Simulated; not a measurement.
# Ti6S6, PBE: a self-consistent calculation at fixed positions

Program: an electronic-structure code (development build), plane waves with its own PAW datasets. The cell is a slab in vacuum. It was generated, and needn't be a real material.

## Input

Lengths are in Å, energies in eV and positions fractional. Keys for the starting density, mixing and convergence are left out.

```yaml
crystal:
  lattice:
    - [3.419956, 0.0, 0.0]
    - [-1.72163, 2.96504, 0.0]
    - [0.0, 0.0, 26.012485]
  atoms:
    - { symbol: Ti, position: [0.343485, 0.63321, 0.146811] }
    - { symbol: Ti, position: [0.039854, 0.973561, 0.486566] }
    - { symbol: Ti, position: [0.337482, 0.624154, 0.025576] }
    - { symbol: Ti, position: [0.053344, 0.970173, 0.363445] }
    - { symbol: Ti, position: [0.340191, 0.628963, 0.269548] }
    - { symbol: Ti, position: [0.032251, 0.956666, 0.610655] }
    - { symbol: S, position: [0.682459, 0.317247, 0.316441] }
    - { symbol: S, position: [0.345632, 0.612852, 0.656335] }
    - { symbol: S, position: [0.02174, 0.955119, 0.204781] }
    - { symbol: S, position: [0.687475, 0.282749, 0.546324] }
    - { symbol: S, position: [0.688032, 0.287167, 0.085757] }
    - { symbol: S, position: [0.349353, 0.624721, 0.424182] }
kpoints:
  mp_grid: { grid: [6, 6, 1], shift: [0.0, 0.0, 0.0] }
magnetization:
  spin_polarized: false
scf:
  occupations: { method: fermi_dirac }
  lower_state_search: "off"
hamiltonian:
  pseudopotentials: { kind: paw }
  xc: pbe
basis:
  ecutwfc: 420
```

## Result

- Free energy: -20424.3196 eV per cell, -1702.0266 eV per atom (its zero depends on the PAW datasets)
- Energy extrapolated to zero smearing: -20424.0864 eV per cell
- Valence electrons: 108
- k-points at the start of the run: 20
- Spin: not polarised

Electrons near each atom are the smooth valence density's integral over a sphere (radii in Å: Ti 1.40, S 1.32). The spheres may overlap, only waves up to 11 Å⁻¹ are summed, and the values aren't ionic charges.

| Atom | Electrons |
|---|---|
| Ti 1 | 11.03 |
| Ti 2 | 10.97 |
| Ti 3 | 10.67 |
| Ti 4 | 11.39 |
| Ti 5 | 11.31 |
| Ti 6 | 11.23 |
| S 7 | 6.02 |
| S 8 | 5.54 |
| S 9 | 5.56 |
| S 10 | 5.54 |
| S 11 | 5.54 |
| S 12 | 5.55 |

Long-wave Fourier components of the smooth valence density, as its integral over the cell times exp(-iG·r), in electrons:

| h k l | d, Å | Re | Im |
|---|---|---|---|
| 0 0 1 | 26.012 | -21.2 | -35.8 |
| 0 0 2 | 13.006 | 8.35 | -17.7 |
| 0 0 3 | 8.671 | 9.49 | 1.70 |
| 0 0 4 | 6.503 | -5.67 | -10.0 |
| 0 0 5 | 5.202 | 2.75 | -7.17 |
| 0 0 6 | 4.335 | 11.3 | 6.23 |
| 0 0 7 | 3.716 | -1.35 | -11.5 |
| 0 0 8 | 3.252 | 17.9 | -8.15 |
| 1 -1 0 | 2.968 | 9.93 | 10.3 |
| 0 1 0 | 2.965 | 2.85 | 17.0 |
| 1 0 0 | 2.958 | 5.92 | -21.3 |
| 1 -1 1 | 2.949 | -7.18 | 16.8 |
| 1 -1 -1 | 2.949 | -24.6 | 12.9 |
| 0 1 1 | 2.946 | -12.8 | 8.89 |

This state isn't known to be the ground state.
